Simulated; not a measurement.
# Se2PtRb2, PBE: a self-consistent calculation at fixed positions

Program: an electronic-structure code (development build), plane waves with its own PAW datasets. The cell is a known structure type with other elements put in, then strained and with its atoms displaced. It was generated, and needn't be a real material.

## Input

Lengths are in Å, energies in eV and positions fractional. Keys for the starting density, mixing and convergence are left out.

```yaml
crystal:
  lattice:
    - [0.031549, -0.063913, 3.770764]
    - [4.877831, -3.605708, 1.992508]
    - [5.007304, 3.822529, -1.90696]
  atoms:
    - { symbol: Se, position: [0.693567, 0.790087, 0.224852] }
    - { symbol: Se, position: [0.339732, 0.172932, 0.845367] }
    - { symbol: Pt, position: [0.086615, 0.005962, 0.05418] }
    - { symbol: Rb, position: [0.483941, 0.660061, 0.71166] }
    - { symbol: Rb, position: [0.508536, 0.321349, 0.33146] }
kpoints:
  mp_grid: { grid: [5, 3, 3], shift: [0.5, 0.5, 0.5] }
magnetization:
  spin_polarized: false
scf:
  occupations: { method: fermi_dirac }
  lower_state_search: "off"
hamiltonian:
  pseudopotentials: { kind: paw }
  xc: pbe
basis:
  ecutwfc: 420
```

## Result

- Free energy: -29998.0727 eV per cell, -5999.6145 eV per atom (its zero depends on the PAW datasets)
- Energy extrapolated to zero smearing: -29998.0725 eV per cell
- Valence electrons: 68
- k-points at the start of the run: 23
- Spin: not polarised

Electrons near each atom are the smooth valence density's integral over a sphere (radii in Å: Se 1.40, Pt 1.40, Rb 1.40). The spheres may overlap, only waves up to 11 Å⁻¹ are summed, and the values aren't ionic charges.

| Atom | Electrons |
|---|---|
| Se 1 | 15.68 |
| Se 2 | 15.46 |
| Pt 3 | 17.62 |
| Rb 4 | 7.47 |
| Rb 5 | 7.49 |

Long-wave Fourier components of the smooth valence density, as the integral over the cell of the density times exp(-iG·r), in electrons:

| h k l | d, Å | Re | Im |
|---|---|---|---|
| 0 0 1 | 6.029 | 20.1 | -6.89 |
| 0 1 0 | 5.778 | 19.0 | 0.21 |
| 0 1 1 | 4.938 | 32.8 | -7.72 |
| 0 1 -1 | 3.678 | 5.15 | -0.21 |
| 1 1 0 | 3.542 | -8.15 | -6.73 |
| 1 0 -1 | 3.500 | -8.78 | -4.81 |
| 1 1 -1 | 3.403 | -3.89 | -6.42 |
| 1 0 0 | 3.307 | -9.31 | -5.27 |
| 0 1 2 | 3.056 | 24.0 | -11.5 |
| 0 0 2 | 3.014 | -11.8 | 1.60 |
| 0 2 1 | 2.957 | 25.1 | -4.29 |
| 0 2 0 | 2.889 | -9.10 | -4.88 |
| 1 0 -2 | 2.807 | 10.1 | 1.16 |
| 1 2 0 | 2.797 | 6.15 | -6.12 |

This state isn't known to be the ground state.
